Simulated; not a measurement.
# CsTeAg5Se2, r2SCAN: a self-consistent calculation at fixed positions

Program: an electronic-structure code (development build), plane waves with its own PAW datasets. The cell is a known structure type with other elements put in, at an estimated volume. It was generated, and needn't be a real material.

## Input

Lengths are in Å, energies in eV and positions fractional. Keys for the starting density, mixing and convergence are left out.

```yaml
crystal:
  lattice:
    - [4.372254, 0.0, 0.0]
    - [0.0, 4.372254, 0.0]
    - [0.0, 0.0, 11.45751]
  atoms:
    - { symbol: Cs, position: [0.5, 0.5, 0.5] }
    - { symbol: Te, position: [0.5, 0.5, 0.0] }
    - { symbol: Ag, position: [0.0, 0.0, 0.0] }
    - { symbol: Ag, position: [0.0, 0.5, 0.1962] }
    - { symbol: Ag, position: [0.5, 0.0, 0.1962] }
    - { symbol: Ag, position: [0.0, 0.5, 0.8038] }
    - { symbol: Ag, position: [0.5, 0.0, 0.8038] }
    - { symbol: Se, position: [0.0, 0.0, 0.32073] }
    - { symbol: Se, position: [0.0, 0.0, 0.67927] }
kpoints:
  mp_grid: { grid: [4, 4, 2], shift: [0.5, 0.5, 0.0] }
magnetization:
  spin_polarized: false
scf:
  occupations: { method: fermi_dirac }
  lower_state_search: "off"
hamiltonian:
  pseudopotentials: { kind: paw }
  xc: r2scan
basis:
  ecutwfc: 500
```

## Result

- Free energy: -61660.2974 eV per cell, -6851.1442 eV per atom (its zero depends on the PAW datasets)
- Energy extrapolated to zero smearing: -61660.2971 eV per cell
- Valence electrons: 152
- k-points at the start of the run: 6
- Spin: not polarised

Electrons near each atom are the smooth valence density's integral over a sphere (radii in Å: Cs 1.40, Te 1.40, Ag 1.40, Se 1.40). The spheres may overlap, only waves up to 11 Å⁻¹ are summed, and the values aren't ionic charges.

| Atom | Electrons |
|---|---|
| Cs 1 | 6.73 |
| Te 2 | 14.07 |
| Ag 3 | 17.94 |
| Ag 4 | 18.05 |
| Ag 5 | 18.05 |
| Ag 6 | 18.05 |
| Ag 7 | 18.05 |
| Se 8 | 15.13 |
| Se 9 | 15.13 |

Long-wave Fourier components of the smooth valence density, as its integral over the cell times exp(-iG·r), in electrons:

| h k l | d, Å | Re | Im |
|---|---|---|---|
| 0 0 1 | 11.457 | 36.5 | 0.00 |
| 0 0 2 | 5.729 | -33.7 | 0.00 |
| 0 1 0 | 4.372 | 24.6 | 0.00 |
| 1 0 0 | 4.372 | 24.6 | 0.00 |
| 0 1 1 | 4.085 | -2.98 | 0.00 |
| 0 1 -1 | 4.085 | -2.98 | 0.00 |
| 1 0 1 | 4.085 | -2.98 | 0.00 |
| 1 0 -1 | 4.085 | -2.98 | 0.00 |
| 0 0 3 | 3.819 | -3.79 | 0.00 |
| 0 1 2 | 3.476 | -15.5 | 0.00 |
| 0 1 -2 | 3.476 | -15.5 | 0.00 |
| 1 0 2 | 3.476 | -15.5 | 0.00 |
| 1 0 -2 | 3.476 | -15.5 | 0.00 |
| 1 1 0 | 3.092 | -3.75 | 0.00 |

This state isn't known to be the ground state.
